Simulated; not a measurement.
# Tb, PBE: a self-consistent calculation at fixed positions

Program: an electronic-structure code (development build), plane waves with its own PAW datasets. The cell is a known structure type with other elements put in, then strained and with its atoms displaced. It was generated, and needn't be a real material.

## Input

Lengths are in Å, energies in eV and positions fractional. Keys for the starting density, mixing and convergence are left out.

```yaml
crystal:
  lattice:
    - [0.002399, 2.692902, 2.597826]
    - [2.632837, 0.01624, 2.583986]
    - [2.712845, 2.75907, -0.063768]
  atoms:
    - { symbol: Tb, position: [0.065284, 0.883784, 0.044407] }
kpoints:
  mp_grid: { grid: [6, 6, 6], shift: [0.0, 0.0, 0.0] }
magnetization:
  spin_polarized: false
scf:
  occupations: { method: fermi_dirac }
  lower_state_search: "off"
hamiltonian:
  pseudopotentials: { kind: paw }
  xc: pbe
basis:
  ecutwfc: 420
```

## Result

- Free energy: -9938.7051 eV per cell, -9938.7051 eV per atom (its zero depends on the PAW datasets)
- Energy extrapolated to zero smearing: -9938.2799 eV per cell
- Valence electrons: 19
- k-points at the start of the run: 112
- Spin: not polarised

Electrons near each atom are the smooth valence density's integral over a sphere (radii in Å: Tb 1.40). The spheres may overlap, only waves up to 11 Å⁻¹ are summed, and the values aren't ionic charges.

| Atom | Electrons |
|---|---|
| Tb 1 | 16.82 |

Long-wave Fourier components of the smooth valence density, as its integral over the cell times exp(-iG·r), in electrons:

| h k l | d, Å | Re | Im |
|---|---|---|---|
| 0 0 1 | 3.164 | 11.6 | -3.32 |
| 1 1 1 | 3.063 | 11.8 | 0.48 |
| 1 0 0 | 3.063 | 10.8 | -4.70 |
| 0 1 0 | 3.040 | 8.74 | 7.82 |
| 1 0 1 | 2.717 | 8.34 | -6.87 |
| 0 1 1 | 2.670 | 9.59 | 4.65 |
| 1 1 0 | 2.622 | 9.96 | 3.30 |
| 1 1 2 | 1.934 | 7.27 | -1.76 |
| 0 1 -1 | 1.904 | 3.89 | 6.18 |
| 1 0 -1 | 1.898 | 7.21 | -0.95 |
| 1 -1 0 | 1.876 | 2.98 | -6.50 |
| 2 1 1 | 1.870 | 6.63 | -2.56 |
| 1 2 1 | 1.844 | 4.98 | 4.84 |
| 1 0 2 | 1.657 | 3.28 | -4.77 |

This state isn't known to be the ground state.
